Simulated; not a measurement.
# Se4Mo2H4S2, a composed functional: a self-consistent calculation at fixed positions

Program: an electronic-structure code (development build), plane waves with its own PAW datasets. The cell is a stack of two films. It was generated, and needn't be a real material.

## Input

Lengths are in Å, energies in eV and positions fractional. Keys for the starting density, mixing and convergence are left out.

```yaml
crystal:
  lattice:
    - [3.766133, 0.059161, 0.051175]
    - [1.9343, 3.249132, 0.047202]
    - [0.26712, 0.130279, 19.688918]
  atoms:
    - { symbol: Se, position: [0.258943, 0.141957, 0.049534] }
    - { symbol: Se, position: [0.55535, 0.454331, 0.329938] }
    - { symbol: Se, position: [0.197932, 0.145071, 0.198051] }
    - { symbol: Se, position: [0.606727, 0.434031, 0.472608] }
    - { symbol: Mo, position: [0.242828, 0.081126, 0.40123] }
    - { symbol: Mo, position: [0.635282, 0.318429, 0.147944] }
    - { symbol: H, position: [0.93364, 0.507547, 0.698684] }
    - { symbol: H, position: [0.175691, 0.875677, 0.926019] }
    - { symbol: H, position: [0.258085, 0.789438, 0.601388] }
    - { symbol: H, position: [0.425649, 0.244933, 0.81012] }
    - { symbol: S, position: [0.498085, 0.275032, 0.662157] }
    - { symbol: S, position: [0.940587, 0.534187, 0.85984] }
kpoints:
  mp_grid: { grid: [6, 6, 1], shift: [0.0, 0.0, 0.0] }
magnetization:
  spin_polarized: false
scf:
  occupations: { method: fermi_dirac, width: 0.0229 }
  lower_state_search: "off"
hamiltonian:
  pseudopotentials: { kind: paw }
  xc:
    exchange: { pbe: { weight: 1.0, kappa: 0.578, mu: 0.1239 } }
    correlation: lda
basis:
  ecutwfc: 420
```

## Result

- Free energy: -33541.1508 eV per cell, -2795.0959 eV per atom (its zero depends on the PAW datasets)
- Energy extrapolated to zero smearing: -33541.1442 eV per cell
- Valence electrons: 108
- k-points at the start of the run: 20
- Spin: not polarised

Electrons near each atom are the smooth valence density's integral over a sphere (radii in Å: Se 1.40, Mo 1.40, H 0.66, S 1.32). The spheres may overlap, only waves up to 11 Å⁻¹ are summed, and the values aren't ionic charges.

| Atom | Electrons |
|---|---|
| Se 1 | 14.80 |
| Se 2 | 15.17 |
| Se 3 | 15.70 |
| Se 4 | 15.15 |
| Mo 5 | 12.66 |
| Mo 6 | 12.95 |
| H 7 | 0.44 |
| H 8 | 0.40 |
| H 9 | 0.43 |
| H 10 | 0.47 |
| S 11 | 4.91 |
| S 12 | 4.88 |

Long-wave Fourier components of the smooth valence density, as its integral over the cell times exp(-iG·r), in electrons:

| h k l | d, Å | Re | Im |
|---|---|---|---|
| 0 0 1 | 19.682 | -5.22 | -43.0 |
| 0 0 2 | 9.841 | 2.86 | 0.13 |
| 0 0 3 | 6.561 | -8.45 | -21.9 |
| 0 0 4 | 4.921 | -12.5 | 11.3 |
| 0 0 5 | 3.937 | 3.82 | -8.55 |
| 1 1 0 | 3.294 | 9.11 | -22.7 |
| 0 0 6 | 3.280 | 21.7 | -10.9 |
| 1 1 1 | 3.265 | -38.2 | -9.61 |
| 1 1 -1 | 3.233 | -4.50 | 9.09 |
| 0 1 0 | 3.218 | -6.76 | -39.0 |
| 1 0 0 | 3.205 | -21.6 | -13.4 |
| 0 1 1 | 3.182 | -5.70 | -6.63 |
| 1 0 1 | 3.172 | 5.08 | -0.62 |
| 0 1 -1 | 3.170 | 36.6 | -3.22 |

This state isn't known to be the ground state.
